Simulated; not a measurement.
# PrH2Os2, r2SCAN +U: a self-consistent calculation at fixed positions

Program: an electronic-structure code (development build), plane waves with its own PAW datasets. The cell is a known structure type with other elements put in, then strained and with its atoms displaced. It was generated, and needn't be a real material.

## Input

Lengths are in Å, energies in eV and positions fractional. Keys for the starting density, mixing and convergence are left out.

```yaml
crystal:
  lattice:
    - [-0.016298, 3.89638, -0.014284]
    - [3.791418, -0.016298, 0.018728]
    - [1.865315, 1.957008, -4.708741]
  atoms:
    - { symbol: Pr, position: [0.945811, 0.010779, 0.039488] }
    - { symbol: H, position: [0.423568, 0.39549, 0.244054] }
    - { symbol: H, position: [0.626858, 0.602232, 0.739074] }
    - { symbol: Os, position: [0.732545, 0.273832, 0.511635] }
    - { symbol: Os, position: [0.26768, 0.717008, 0.525217] }
kpoints:
  mp_grid: { grid: [5, 5, 4], shift: [0.5, 0.5, 0.0] }
magnetization:
  spin_polarized: false
scf:
  occupations: { method: fermi_dirac }
hamiltonian:
  pseudopotentials: { kind: paw }
  xc: r2scan
  hubbard:
    projectors: all-electron-ortho-atomic
    sites: [{ species: Pr, l: f, u_eff: 6.16 }]
basis:
  ecutwfc: 500
```

## Result

- Free energy: -29770.8233 eV per cell, -5954.1647 eV per atom (its zero depends on the PAW datasets)
- Energy extrapolated to zero smearing: -29770.7615 eV per cell
- Valence electrons: 47
- k-points at the start of the run: 51
- Spin: not polarised

Electrons near each atom are the smooth valence density's integral over a sphere (radii in Å: Pr 1.40, H 0.66, Os 1.40). The spheres may overlap, only waves up to 11 Å⁻¹ are summed, and the values aren't ionic charges.

| Atom | Electrons |
|---|---|
| Pr 1 | 10.55 |
| H 2 | 0.56 |
| H 3 | 0.58 |
| Os 4 | 14.98 |
| Os 5 | 14.96 |

Eigenvalues of the Hubbard occupation matrices (for one spin):

- Pr 1 4f: 0.01 0.01 0.01 0.01 0.01 0.02 0.98

Long-wave Fourier components of the smooth valence density, as its integral over the cell times exp(-iG·r), in electrons:

| h k l | d, Å | Re | Im |
|---|---|---|---|
| 0 0 1 | 4.711 | -16.5 | 0.72 |
| 1 0 1 | 3.610 | 9.51 | 0.36 |
| 1 0 0 | 3.591 | 3.12 | 2.53 |
| 0 1 0 | 3.529 | 1.97 | -0.57 |
| 0 1 1 | 3.506 | 8.54 | -2.42 |
| 1 -1 0 | 2.729 | -10.2 | 2.19 |
| 1 1 1 | 2.706 | -10.3 | 1.44 |
| 1 0 2 | 2.454 | 1.92 | 0.01 |
| 1 0 -1 | 2.437 | 4.78 | 2.10 |
| 0 1 -1 | 2.430 | 7.48 | 1.11 |
| 0 1 2 | 2.407 | 2.62 | -1.62 |
| 1 -1 1 | 2.373 | 16.4 | -1.24 |
| 0 0 2 | 2.355 | 14.8 | -4.76 |
| 1 -1 -1 | 2.349 | 15.8 | 3.32 |

This state isn't known to be the ground state.
